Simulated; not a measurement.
# Cs2P6Zn8, PBE: a self-consistent calculation at fixed positions

Program: an electronic-structure code (development build), plane waves with its own PAW datasets. The cell is strained, with displaced atoms. It was generated, and needn't be a real material.

## Input

Lengths are in Å, energies in eV and positions fractional. Keys for the starting density, mixing and convergence are left out.

```yaml
crystal:
  lattice:
    - [8.466977, 0.07995, -0.121219]
    - [0.039975, 4.212197, 0.006751]
    - [4.080194, 0.057051, 10.515306]
  atoms:
    - { symbol: Cs, position: [0.279681, 0.99696, 0.489449] }
    - { symbol: Cs, position: [0.796193, 0.948945, 0.517242] }
    - { symbol: P, position: [0.099552, 0.523205, 0.265957] }
    - { symbol: P, position: [0.577945, 0.47619, 0.298957] }
    - { symbol: P, position: [0.386221, 0.522547, 0.737089] }
    - { symbol: P, position: [0.903178, 0.467431, 0.690974] }
    - { symbol: P, position: [0.993121, 0.036918, 0.000193] }
    - { symbol: P, position: [0.443635, 0.080084, 0.041496] }
    - { symbol: Zn, position: [0.429053, 0.5039, 0.152673] }
    - { symbol: Zn, position: [0.905868, 0.592932, 0.144679] }
    - { symbol: Zn, position: [0.160981, 0.107913, 0.167553] }
    - { symbol: Zn, position: [0.659993, 0.032803, 0.153132] }
    - { symbol: Zn, position: [0.081501, 0.512734, 0.817191] }
    - { symbol: Zn, position: [0.583969, 0.511548, 0.86422] }
    - { symbol: Zn, position: [0.321214, 0.04027, 0.864224] }
    - { symbol: Zn, position: [0.822919, 0.02362, 0.843818] }
kpoints:
  mp_grid: { grid: [3, 4, 2], shift: [0.0, 0.0, 0.5] }
magnetization:
  spin_polarized: false
scf:
  occupations: { method: fermi_dirac }
  lower_state_search: "off"
hamiltonian:
  pseudopotentials: { kind: paw }
  xc: pbe
basis:
  ecutwfc: 420
```

## Result

- Free energy: -42429.7785 eV per cell, -2651.8612 eV per atom (its zero depends on the PAW datasets)
- Energy extrapolated to zero smearing: -42429.7678 eV per cell
- Valence electrons: 144
- k-points at the start of the run: 12
- Spin: not polarised

Electrons near each atom are the smooth valence density's integral over a sphere (radii in Å: Cs 1.40, P 1.39, Zn 1.40). The spheres may overlap, only waves up to 11 Å⁻¹ are summed, and the values aren't ionic charges.

| Atom | Electrons |
|---|---|
| Cs 1 | 6.67 |
| Cs 2 | 6.72 |
| P 3 | 4.71 |
| P 4 | 4.37 |
| P 5 | 4.46 |
| P 6 | 4.37 |
| P 7 | 4.42 |
| P 8 | 4.72 |
| Zn 9 | 11.48 |
| Zn 10 | 11.17 |
| Zn 11 | 11.62 |
| Zn 12 | 11.17 |
| Zn 13 | 11.16 |
| Zn 14 | 11.03 |
| Zn 15 | 11.21 |
| Zn 16 | 11.07 |

Long-wave Fourier components of the smooth valence density, as its integral over the cell times exp(-iG·r), in electrons:

| h k l | d, Å | Re | Im |
|---|---|---|---|
| 0 0 1 | 10.573 | 41.5 | -1.55 |
| 1 0 0 | 7.937 | 0.31 | -0.90 |
| 1 0 1 | 7.780 | -5.07 | 4.39 |
| 1 0 -1 | 5.495 | -2.67 | -3.77 |
| 1 0 2 | 5.341 | -0.97 | -0.76 |
| 0 0 2 | 5.286 | -23.2 | -3.10 |
| 2 0 1 | 4.232 | 1.58 | -5.78 |
| 0 1 0 | 4.212 | 1.81 | -5.63 |
| 2 0 0 | 3.968 | 0.05 | 4.42 |
| 0 1 1 | 3.917 | -2.61 | -6.87 |
| 0 1 -1 | 3.908 | -0.46 | -4.14 |
| 2 0 2 | 3.890 | -1.47 | 5.95 |
| 1 0 -2 | 3.827 | -6.69 | 4.50 |
| 1 1 0 | 3.746 | -5.79 | 4.24 |

This state isn't known to be the ground state.
